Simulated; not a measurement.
# O9Sb3KNi, PBE +U: a self-consistent calculation at fixed positions

Program: an electronic-structure code (development build), plane waves with its own PAW datasets. The cell is disordered. It was generated, and needn't be a real material.

## Input

Lengths are in Å, energies in eV and positions fractional. Keys for the starting density, mixing and convergence are left out.

```yaml
crystal:
  lattice:
    - [6.446133, -0.538013, -0.848597]
    - [1.259349, 6.41502, 0.216732]
    - [-0.21013, 0.770673, 6.584945]
  atoms:
    - { symbol: O, position: [0.535556, 0.339197, 0.560878] }
    - { symbol: O, position: [0.903216, 0.960405, 0.161775] }
    - { symbol: O, position: [0.232769, 0.243185, 0.520529] }
    - { symbol: Sb, position: [0.799491, 0.00569, 0.742124] }
    - { symbol: Sb, position: [0.447121, 0.166648, 0.222489] }
    - { symbol: Sb, position: [0.650904, 0.700851, 0.427031] }
    - { symbol: O, position: [0.127844, 0.161762, 0.918726] }
    - { symbol: O, position: [0.421542, 0.131061, 0.819336] }
    - { symbol: O, position: [0.71932, 0.422754, 0.125605] }
    - { symbol: K, position: [0.250584, 0.605903, 0.787489] }
    - { symbol: O, position: [0.743543, 0.59802, 0.838179] }
    - { symbol: O, position: [0.6173, 0.803955, 0.022266] }
    - { symbol: O, position: [0.940473, 0.201977, 0.344464] }
    - { symbol: Ni, position: [0.053129, 0.573492, 0.258903] }
kpoints:
  mp_grid: { grid: [3, 3, 3], shift: [0.5, 0.5, 0.5] }
magnetization:
  spin_polarized: false
scf:
  occupations: { method: fermi_dirac }
  lower_state_search: "off"
hamiltonian:
  pseudopotentials: { kind: paw }
  xc: pbe
  hubbard: { projectors: atomic, sites: [{ species: Ni, l: d, u_eff: 6.67 }] }
total_charge: -1
basis:
  ecutwfc: 420
```

## Result

- Free energy: -31898.3799 eV per cell, -2278.4557 eV per atom (its zero depends on the PAW datasets)
- Energy extrapolated to zero smearing: -31898.1599 eV per cell
- Valence electrons: 127
- k-points at the start of the run: 14
- Spin: not polarised

Electrons near each atom are the smooth valence density's integral over a sphere (radii in Å: O 0.95, Sb 1.40, K 1.40, Ni 1.38). The spheres may overlap, only waves up to 11 Å⁻¹ are summed, and the values aren't ionic charges.

| Atom | Electrons |
|---|---|
| O 1 | 5.32 |
| O 2 | 5.24 |
| O 3 | 5.23 |
| Sb 4 | 12.61 |
| Sb 5 | 12.63 |
| Sb 6 | 12.76 |
| O 7 | 5.29 |
| O 8 | 5.24 |
| O 9 | 5.24 |
| K 10 | 7.80 |
| O 11 | 5.28 |
| O 12 | 5.27 |
| O 13 | 5.19 |
| Ni 14 | 16.91 |

Eigenvalues of the Hubbard occupation matrices (for one spin):

- Ni 14 3d: 0.61 0.97 0.99 0.99 0.99

Long-wave Fourier components of the smooth valence density, as its integral over the cell times exp(-iG·r), in electrons:

| h k l | d, Å | Re | Im |
|---|---|---|---|
| 0 0 1 | 6.450 | -0.28 | -13.6 |
| 0 1 0 | 6.419 | -2.12 | -4.71 |
| 1 0 0 | 6.373 | -1.49 | 14.7 |
| 1 0 -1 | 5.030 | 4.48 | 7.92 |
| 0 1 1 | 4.970 | 7.46 | 14.8 |
| 1 1 0 | 4.855 | -24.1 | 14.0 |
| 1 -1 0 | 4.250 | 11.0 | 0.45 |
| 0 1 -1 | 4.221 | 7.13 | -11.8 |
| 1 0 1 | 4.160 | 2.55 | -9.32 |
| 1 -1 -1 | 4.002 | 6.58 | -17.7 |
| 1 1 -1 | 3.918 | 1.01 | -15.4 |
| 1 1 1 | 3.841 | 0.13 | 13.9 |
| 0 0 2 | 3.225 | -25.2 | 8.92 |
| 1 -1 1 | 3.222 | -17.8 | 9.78 |

This state isn't known to be the ground state.
